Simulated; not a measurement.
# WCu2Se4, r2SCAN: a self-consistent calculation at fixed positions

Program: an electronic-structure code (development build), plane waves with its own PAW datasets. The cell is a known structure type with other elements put in, then strained and with its atoms displaced. It was generated, and needn't be a real material.

## Input

Lengths are in Å, energies in eV and positions fractional. Keys for the starting density, mixing and convergence are left out.

```yaml
crystal:
  lattice:
    - [0.115327, 5.55153, 0.168644]
    - [5.801242, 0.115327, 0.02872]
    - [2.931727, 2.677483, -5.30162]
  atoms:
    - { symbol: W, position: [0.047117, 0.0003, 0.977493] }
    - { symbol: Cu, position: [0.007866, 0.57446, 0.973421] }
    - { symbol: Cu, position: [0.474294, 0.962047, 0.015705] }
    - { symbol: Se, position: [0.373547, 0.303504, 0.799422] }
    - { symbol: Se, position: [0.59225, 0.108158, 0.269446] }
    - { symbol: Se, position: [0.876995, 0.926238, 0.735749] }
    - { symbol: Se, position: [0.114917, 0.601375, 0.241881] }
kpoints:
  mp_grid: { grid: [4, 4, 4], shift: [0.5, 0.5, 0.0] }
magnetization:
  spin_polarized: false
scf:
  occupations: { method: gaussian, width: 0.1862 }
  lower_state_search: "off"
hamiltonian:
  pseudopotentials: { kind: paw }
  xc: r2scan
basis:
  ecutwfc: 500
```

## Result

- Free energy: -45571.8953 eV per cell, -6510.2708 eV per atom (its zero depends on the PAW datasets)
- Energy extrapolated to zero smearing: -45571.8953 eV per cell
- Valence electrons: 116
- k-points at the start of the run: 32
- Spin: not polarised

Electrons near each atom are the smooth valence density's integral over a sphere (radii in Å: W 1.40, Cu 1.40, Se 1.40). The spheres may overlap, only waves up to 11 Å⁻¹ are summed, and the values aren't ionic charges.

| Atom | Electrons |
|---|---|
| W 1 | 12.90 |
| Cu 2 | 18.86 |
| Cu 3 | 19.19 |
| Se 4 | 15.71 |
| Se 5 | 14.88 |
| Se 6 | 15.30 |
| Se 7 | 15.37 |

Long-wave Fourier components of the smooth valence density, as its integral over the cell times exp(-iG·r), in electrons:

| h k l | d, Å | Re | Im |
|---|---|---|---|
| 0 0 1 | 5.393 | 47.3 | 2.04 |
| 0 1 0 | 5.124 | 19.7 | 4.46 |
| 0 1 1 | 5.090 | 12.8 | 14.3 |
| 1 0 0 | 5.051 | 9.49 | -8.45 |
| 1 0 1 | 4.815 | 6.73 | -4.13 |
| 1 1 1 | 4.089 | -21.3 | 6.20 |
| 1 -1 0 | 3.928 | -23.4 | -9.82 |
| 1 1 0 | 3.338 | -26.7 | 42.9 |
| 1 -1 -1 | 3.231 | -20.5 | -52.4 |
| 1 1 2 | 3.184 | -20.8 | -44.6 |
| 1 -1 1 | 3.121 | -15.5 | 33.8 |
| 1 0 -1 | 3.101 | 6.87 | -16.0 |
| 0 1 -1 | 3.067 | 1.24 | 3.25 |
| 0 1 2 | 3.045 | 10.2 | 7.73 |

This state isn't known to be the ground state.
